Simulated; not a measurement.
# ZrB2Co3, PBE: a self-consistent calculation at fixed positions

Program: an electronic-structure code (development build), plane waves with its own PAW datasets. The cell is a known structure type with other elements put in, at an estimated volume. It was generated, and needn't be a real material.

## Input

Lengths are in Å, energies in eV and positions fractional. Keys for the starting density, mixing and convergence are left out.

```yaml
crystal:
  lattice:
    - [4.789999, 0.0, 0.0]
    - [-2.394999, 4.148261, 0.0]
    - [0.0, 0.0, 2.931568]
  atoms:
    - { symbol: Zr, position: [0.0, 0.0, 0.0] }
    - { symbol: B, position: [0.3333, 0.6667, 0.0] }
    - { symbol: B, position: [0.6666, 0.3333, 0.0] }
    - { symbol: Co, position: [0.5, 0.0, 0.5] }
    - { symbol: Co, position: [0.5, 0.5, 0.5] }
    - { symbol: Co, position: [0.0, 0.5, 0.5] }
kpoints:
  mp_grid: { grid: [4, 4, 6], shift: [0.0, 0.0, 0.0] }
magnetization:
  spin_polarized: false
scf:
  occupations: { method: methfessel_paxton, width: 0.0295 }
  lower_state_search: "off"
hamiltonian:
  pseudopotentials: { kind: paw }
  xc: pbe
basis:
  ecutwfc: 420
```

## Result

- Free energy: -19877.3994 eV per cell, -3312.8999 eV per atom (its zero depends on the PAW datasets)
- Energy extrapolated to zero smearing: -19877.3993 eV per cell
- Valence electrons: 69
- k-points at the start of the run: 28
- Spin: not polarised

Electrons near each atom are the smooth valence density's integral over a sphere (radii in Å: Zr 1.40, B 1.15, Co 1.39). The spheres may overlap, only waves up to 11 Å⁻¹ are summed, and the values aren't ionic charges.

| Atom | Electrons |
|---|---|
| Zr 1 | 10.26 |
| B 2 | 3.35 |
| B 3 | 3.35 |
| Co 4 | 17.77 |
| Co 5 | 17.77 |
| Co 6 | 17.77 |

Long-wave Fourier components of the smooth valence density, as its integral over the cell times exp(-iG·r), in electrons:

| h k l | d, Å | Re | Im |
|---|---|---|---|
| 0 1 0 | 4.148 | -8.35 | 0.00 |
| 1 0 0 | 4.148 | -8.35 | 0.00 |
| 1 -1 0 | 4.148 | -8.35 | 0.00 |
| 0 0 1 | 2.932 | -29.0 | 0.00 |
| 1 1 0 | 2.395 | -4.94 | 0.00 |
| 1 -2 0 | 2.395 | -4.94 | 0.00 |
| 2 -1 0 | 2.395 | -4.94 | 0.00 |
| 0 1 1 | 2.394 | 14.4 | 0.00 |
| 0 1 -1 | 2.394 | 14.4 | 0.00 |
| 1 0 1 | 2.394 | 14.4 | 0.00 |
| 1 0 -1 | 2.394 | 14.4 | 0.00 |
| 1 -1 1 | 2.394 | 14.4 | 0.00 |
| 1 -1 -1 | 2.394 | 14.4 | 0.00 |
| 0 2 0 | 2.074 | 32.3 | 0.00 |

This state isn't known to be the ground state.
